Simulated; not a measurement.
# FeSnCu2S4, r2SCAN: a self-consistent calculation at fixed positions

Program: an electronic-structure code (development build), plane waves with its own PAW datasets. The cell is a known structure type with other elements put in, at an estimated volume. It was generated, and needn't be a real material.

## Input

Lengths are in Å, energies in eV and positions fractional. Keys for the starting density, mixing and convergence are left out.

```yaml
crystal:
  lattice:
    - [0.0, 5.629681, 0.0]
    - [5.629681, 0.0, 0.0]
    - [2.814841, 2.814841, -5.374678]
  atoms:
    - { symbol: Fe, position: [0.0, 0.0, 0.0] }
    - { symbol: Sn, position: [0.5, 0.5, 0.0] }
    - { symbol: Cu, position: [0.25, 0.75, 0.5] }
    - { symbol: Cu, position: [0.75, 0.25, 0.5] }
    - { symbol: S, position: [0.377, 0.377, 0.736] }
    - { symbol: S, position: [0.623, 0.113, 0.264] }
    - { symbol: S, position: [0.887, 0.887, 0.736] }
    - { symbol: S, position: [0.113, 0.623, 0.264] }
kpoints:
  mp_grid: { grid: [4, 4, 4], shift: [0.0, 0.0, 0.5] }
magnetization:
  spin_polarized: false
scf:
  occupations: { method: fermi_dirac, width: 0.0194 }
  lower_state_search: "off"
hamiltonian:
  pseudopotentials: { kind: paw }
  xc: r2scan
basis:
  ecutwfc: 500
```

## Result

- Free energy: -27411.2265 eV per cell, -3426.4033 eV per atom (its zero depends on the PAW datasets)
- Energy extrapolated to zero smearing: -27411.2207 eV per cell
- Valence electrons: 92
- k-points at the start of the run: 11
- Spin: not polarised

Electrons near each atom are the smooth valence density's integral over a sphere (radii in Å: Fe 1.40, Sn 1.40, Cu 1.40, S 1.32). The spheres may overlap, only waves up to 11 Å⁻¹ are summed, and the values aren't ionic charges.

| Atom | Electrons |
|---|---|
| Fe 1 | 15.30 |
| Sn 2 | 12.22 |
| Cu 3 | 18.53 |
| Cu 4 | 18.53 |
| S 5 | 5.37 |
| S 6 | 5.37 |
| S 7 | 5.37 |
| S 8 | 5.37 |

Long-wave Fourier components of the smooth valence density, as its integral over the cell times exp(-iG·r), in electrons:

| h k l | d, Å | Re | Im |
|---|---|---|---|
| 0 0 1 | 5.375 | -10.7 | 0.00 |
| 0 1 0 | 4.987 | 3.30 | 0.00 |
| 0 1 1 | 4.987 | 3.30 | 0.00 |
| 1 0 0 | 4.987 | 3.30 | 0.00 |
| 1 0 1 | 4.987 | 3.30 | 0.00 |
| 1 1 1 | 3.981 | -9.54 | 0.00 |
| 1 -1 0 | 3.981 | -9.54 | 0.00 |
| 1 1 2 | 3.199 | 50.2 | -11.6 |
| 1 -1 1 | 3.199 | 50.2 | 11.6 |
| 1 -1 -1 | 3.199 | 50.2 | -11.6 |
| 1 1 0 | 3.199 | 50.2 | 11.6 |
| 0 1 2 | 3.023 | 3.08 | 0.00 |
| 0 1 -1 | 3.023 | 3.08 | 0.00 |
| 1 0 2 | 3.023 | 3.08 | 0.00 |

This state isn't known to be the ground state.
